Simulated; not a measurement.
# Si2Os2Pr, PBE: a self-consistent calculation at fixed positions

Program: an electronic-structure code (development build), plane waves with its own PAW datasets. The cell is a known structure type with other elements put in, then strained and with its atoms displaced. It was generated, and needn't be a real material.

## Input

Lengths are in Å, energies in eV and positions fractional. Keys for the starting density, mixing and convergence are left out.

```yaml
crystal:
  lattice:
    - [0.003681, 4.288456, -0.010115]
    - [4.298327, 0.003681, 0.02119]
    - [2.125866, 2.158068, -5.1385]
  atoms:
    - { symbol: Si, position: [0.375467, 0.388565, 0.250466] }
    - { symbol: Si, position: [0.616238, 0.632226, 0.757627] }
    - { symbol: Os, position: [0.766906, 0.245609, 0.497493] }
    - { symbol: Os, position: [0.243589, 0.74689, 0.502482] }
    - { symbol: Pr, position: [0.000457, 0.986054, 0.004684] }
kpoints:
  mp_grid: { grid: [5, 5, 4], shift: [0.0, 0.0, 0.0] }
magnetization:
  spin_polarized: false
scf:
  occupations: { method: fermi_dirac }
  lower_state_search: "off"
hamiltonian:
  pseudopotentials: { kind: paw }
  xc: pbe
basis:
  ecutwfc: 420
```

## Result

- Free energy: -30977.7056 eV per cell, -6195.5411 eV per atom (its zero depends on the PAW datasets)
- Energy extrapolated to zero smearing: -30977.4908 eV per cell
- Valence electrons: 53
- k-points at the start of the run: 51
- Spin: not polarised

Electrons near each atom are the smooth valence density's integral over a sphere (radii in Å: Si 1.40, Os 1.40, Pr 1.40). The spheres may overlap, only waves up to 11 Å⁻¹ are summed, and the values aren't ionic charges.

| Atom | Electrons |
|---|---|
| Si 1 | 3.74 |
| Si 2 | 3.67 |
| Os 3 | 14.82 |
| Os 4 | 14.82 |
| Pr 5 | 10.35 |

Long-wave Fourier components of the smooth valence density, as the integral over the cell of the density times exp(-iG·r), in electrons:

| h k l | d, Å | Re | Im |
|---|---|---|---|
| 0 0 1 | 5.144 | -16.7 | -0.29 |
| 0 1 0 | 3.980 | 5.01 | 0.88 |
| 1 0 1 | 3.965 | 3.69 | -0.21 |
| 0 1 1 | 3.952 | 4.52 | 0.70 |
| 1 0 0 | 3.952 | 6.59 | -0.15 |
| 1 1 1 | 3.038 | -10.5 | 0.33 |
| 1 -1 0 | 3.033 | -10.5 | 0.76 |
| 0 1 -1 | 2.693 | 5.86 | 0.51 |
| 1 0 2 | 2.684 | 6.35 | -0.33 |
| 1 0 -1 | 2.672 | 4.16 | 0.23 |
| 0 1 2 | 2.668 | 6.15 | 0.03 |
| 1 -1 1 | 2.624 | 19.9 | -1.43 |
| 1 1 0 | 2.620 | 19.9 | 0.23 |
| 1 1 2 | 2.612 | 19.8 | -0.02 |

This state isn't known to be the ground state. Spin polarisation was switched off, and a magnetic state may lie much lower.
